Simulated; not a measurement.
# OZn, PBE: a self-consistent calculation at fixed positions

Program: an electronic-structure code (development build), plane waves with its own PAW datasets. The cell is a known structure type with other elements put in, at an estimated volume. It was generated, and needn't be a real material.

## Input

Lengths are in Å, energies in eV and positions fractional. Keys for the starting density, mixing and convergence are left out.

```yaml
crystal:
  lattice:
    - [0.0, 2.211378, 2.211378]
    - [2.211378, 0.0, 2.211378]
    - [2.211378, 2.211378, 0.0]
  atoms:
    - { symbol: O, position: [0.0, 0.0, 0.0] }
    - { symbol: Zn, position: [0.5, 0.5, 0.5] }
kpoints:
  mp_grid: { grid: [7, 7, 7], shift: [0.0, 0.0, 0.0] }
magnetization:
  spin_polarized: false
scf:
  occupations: { method: cold, width: 0.1408 }
  lower_state_search: "off"
hamiltonian:
  pseudopotentials: { kind: paw }
  xc: pbe
basis:
  ecutwfc: 420
```

## Result

- Free energy: -3886.5004 eV per cell, -1943.2502 eV per atom (its zero depends on the PAW datasets)
- Energy extrapolated to zero smearing: -3886.5004 eV per cell
- Valence electrons: 18
- k-points at the start of the run: 20
- Spin: not polarised

Electrons near each atom are the smooth valence density's integral over a sphere (radii in Å: O 0.95, Zn 1.40). The spheres may overlap, only waves up to 11 Å⁻¹ are summed, and the values aren't ionic charges.

| Atom | Electrons |
|---|---|
| O 1 | 5.61 |
| Zn 2 | 11.38 |

Long-wave Fourier components of the smooth valence density, as its integral over the cell times exp(-iG·r), in electrons:

| h k l | d, Å | Re | Im |
|---|---|---|---|
| 0 0 1 | 2.554 | -3.70 | 0.00 |
| 0 1 0 | 2.554 | -3.70 | 0.00 |
| 1 0 0 | 2.554 | -3.70 | 0.00 |
| 1 1 1 | 2.554 | -3.70 | 0.00 |
| 0 1 1 | 2.211 | 10.4 | 0.00 |
| 1 0 1 | 2.211 | 10.4 | 0.00 |
| 1 1 0 | 2.211 | 10.4 | 0.00 |
| 0 1 -1 | 1.564 | 7.09 | 0.00 |
| 1 0 -1 | 1.564 | 7.09 | 0.00 |
| 1 1 2 | 1.564 | 7.09 | 0.00 |
| 1 2 1 | 1.564 | 7.09 | 0.00 |
| 1 -1 0 | 1.564 | 7.09 | 0.00 |
| 2 1 1 | 1.564 | 7.09 | 0.00 |
| 0 1 2 | 1.333 | -2.99 | 0.00 |

This state isn't known to be the ground state.
